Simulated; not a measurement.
# PtK2Br6Cl, r2SCAN: a self-consistent calculation at fixed positions

Program: an electronic-structure code (development build), plane waves with its own PAW datasets. The cell is a crystal's, with a point defect. It was generated, and needn't be a real material.

## Input

Lengths are in Å, energies in eV and positions fractional. Keys for the starting density, mixing and convergence are left out.

```yaml
crystal:
  lattice:
    - [-0.087641, 5.19035, 5.060056]
    - [5.064459, -0.101143, 5.073558]
    - [5.025952, 5.165345, -0.062635]
  atoms:
    - { symbol: Pt, position: [0.998708, 0.98801, 0.009855] }
    - { symbol: K, position: [0.26719, 0.252965, 0.250056] }
    - { symbol: K, position: [0.74322, 0.773866, 0.7333] }
    - { symbol: Br, position: [0.768902, 0.227125, 0.233585] }
    - { symbol: Br, position: [0.238217, 0.758288, 0.249665] }
    - { symbol: Br, position: [0.252647, 0.775947, 0.748012] }
    - { symbol: Br, position: [0.76178, 0.250255, 0.757499] }
    - { symbol: Br, position: [0.207815, 0.237789, 0.761404] }
    - { symbol: Br, position: [0.752084, 0.760328, 0.234056] }
    - { symbol: Cl, position: [0.500517, 0.531242, 0.527051] }
kpoints:
  mp_grid: { grid: [3, 3, 3], shift: [0.5, 0.5, 0.0] }
magnetization:
  spin_polarized: false
scf:
  occupations: { method: cold, width: 0.0141 }
  lower_state_search: "off"
hamiltonian:
  pseudopotentials: { kind: paw }
  xc: r2scan
basis:
  ecutwfc: 500
```

## Result

- Free energy: -33470.1232 eV per cell, -3347.0123 eV per atom (its zero depends on the PAW datasets)
- Energy extrapolated to zero smearing: -33470.1230 eV per cell
- Valence electrons: 85
- k-points at the start of the run: 14
- Spin: not polarised

Electrons near each atom are the smooth valence density's integral over a sphere (radii in Å: Pt 1.40, K 1.40, Br 1.40, Cl 1.28). The spheres may overlap, only waves up to 11 Å⁻¹ are summed, and the values aren't ionic charges.

| Atom | Electrons |
|---|---|
| Pt 1 | 17.30 |
| K 2 | 7.79 |
| K 3 | 7.79 |
| Br 4 | 6.21 |
| Br 5 | 6.13 |
| Br 6 | 6.24 |
| Br 7 | 6.11 |
| Br 8 | 6.23 |
| Br 9 | 6.22 |
| Cl 10 | 6.23 |

Long-wave Fourier components of the smooth valence density, as its integral over the cell times exp(-iG·r), in electrons:

| h k l | d, Å | Re | Im |
|---|---|---|---|
| 0 1 0 | 5.989 | 13.6 | 2.14 |
| 1 0 0 | 5.970 | 11.6 | 0.35 |
| 0 0 1 | 5.932 | 10.7 | -0.03 |
| 1 1 1 | 5.836 | 14.8 | 2.38 |
| 1 0 1 | 5.227 | 16.7 | -0.42 |
| 1 1 0 | 5.098 | 16.7 | -0.57 |
| 0 1 1 | 5.088 | 16.5 | -2.06 |
| 1 -1 0 | 3.691 | 20.7 | 1.72 |
| 0 1 -1 | 3.677 | 20.5 | -0.36 |
| 2 1 1 | 3.622 | 20.7 | -4.55 |
| 1 0 -1 | 3.619 | 20.8 | 0.91 |
| 1 1 2 | 3.602 | 20.0 | -1.37 |
| 1 2 1 | 3.583 | 20.2 | -4.21 |
| 1 -1 1 | 3.169 | 5.81 | -1.70 |

This state isn't known to be the ground state.
